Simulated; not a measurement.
# InLa3, a composed functional: a self-consistent calculation at fixed positions

Program: an electronic-structure code (development build), plane waves with its own PAW datasets. The cell is a known structure type with other elements put in, at an estimated volume. It was generated, and needn't be a real material.

## Input

Lengths are in Å, energies in eV and positions fractional. Keys for the starting density, mixing and convergence are left out.

```yaml
crystal:
  lattice:
    - [5.039665, 0.0, 0.0]
    - [0.0, 5.039665, 0.0]
    - [0.0, 0.0, 5.039665]
  atoms:
    - { symbol: In, position: [0.0, 0.0, 0.0] }
    - { symbol: La, position: [0.0, 0.5, 0.5] }
    - { symbol: La, position: [0.5, 0.0, 0.5] }
    - { symbol: La, position: [0.5, 0.5, 0.0] }
kpoints:
  mp_grid: { grid: [2, 2, 2], shift: [0, 0, 0] }
magnetization:
  spin_polarized: false
scf:
  occupations: { method: fermi_dirac }
hamiltonian:
  pseudopotentials: { kind: paw }
  xc:
    exchange: pbe
    correlation: pbe
    exx: { coeff: 0.393, omega: 0.299 }
basis:
  ecutwfc: 420
```

## Result

The hybrid ran on the mesh above. Its free energy and density were then corrected to a 4×4×4 mesh, by adding the change that a PBE run showed between the two meshes.

- Free energy: -24376.7010 eV per cell, -6094.1753 eV per atom (its zero depends on the PAW datasets)
- Valence electrons: 46
- k-points at the start of the run: 4
- Spin: not polarised

Electrons near each atom are the smooth valence density's integral over a sphere (radii in Å: In 1.40, La 1.40). The spheres may overlap, only waves up to 11 Å⁻¹ are summed, and the values aren't ionic charges.

| Atom | Electrons |
|---|---|
| In 1 | 11.49 |
| La 2 | 8.24 |
| La 3 | 8.24 |
| La 4 | 8.24 |

Long-wave Fourier components of the smooth valence density, as its integral over the cell times exp(-iG·r), in electrons:

| h k l | d, Å | Re | Im |
|---|---|---|---|
| 0 0 1 | 5.040 | 3.24 | 0.00 |
| 0 1 0 | 5.040 | 3.24 | 0.00 |
| 1 0 0 | 5.040 | 3.24 | 0.00 |
| 0 1 1 | 3.564 | 3.64 | 0.00 |
| 0 1 -1 | 3.564 | 3.64 | 0.00 |
| 1 0 1 | 3.564 | 3.64 | 0.00 |
| 1 0 -1 | 3.564 | 3.64 | 0.00 |
| 1 1 0 | 3.564 | 3.64 | 0.00 |
| 1 -1 0 | 3.564 | 3.64 | 0.00 |
| 1 1 1 | 2.910 | 18.4 | 0.00 |
| 1 1 -1 | 2.910 | 18.4 | 0.00 |
| 1 -1 1 | 2.910 | 18.4 | 0.00 |
| 1 -1 -1 | 2.910 | 18.4 | 0.00 |
| 0 0 2 | 2.520 | 14.6 | 0.00 |

This state isn't known to be the ground state.
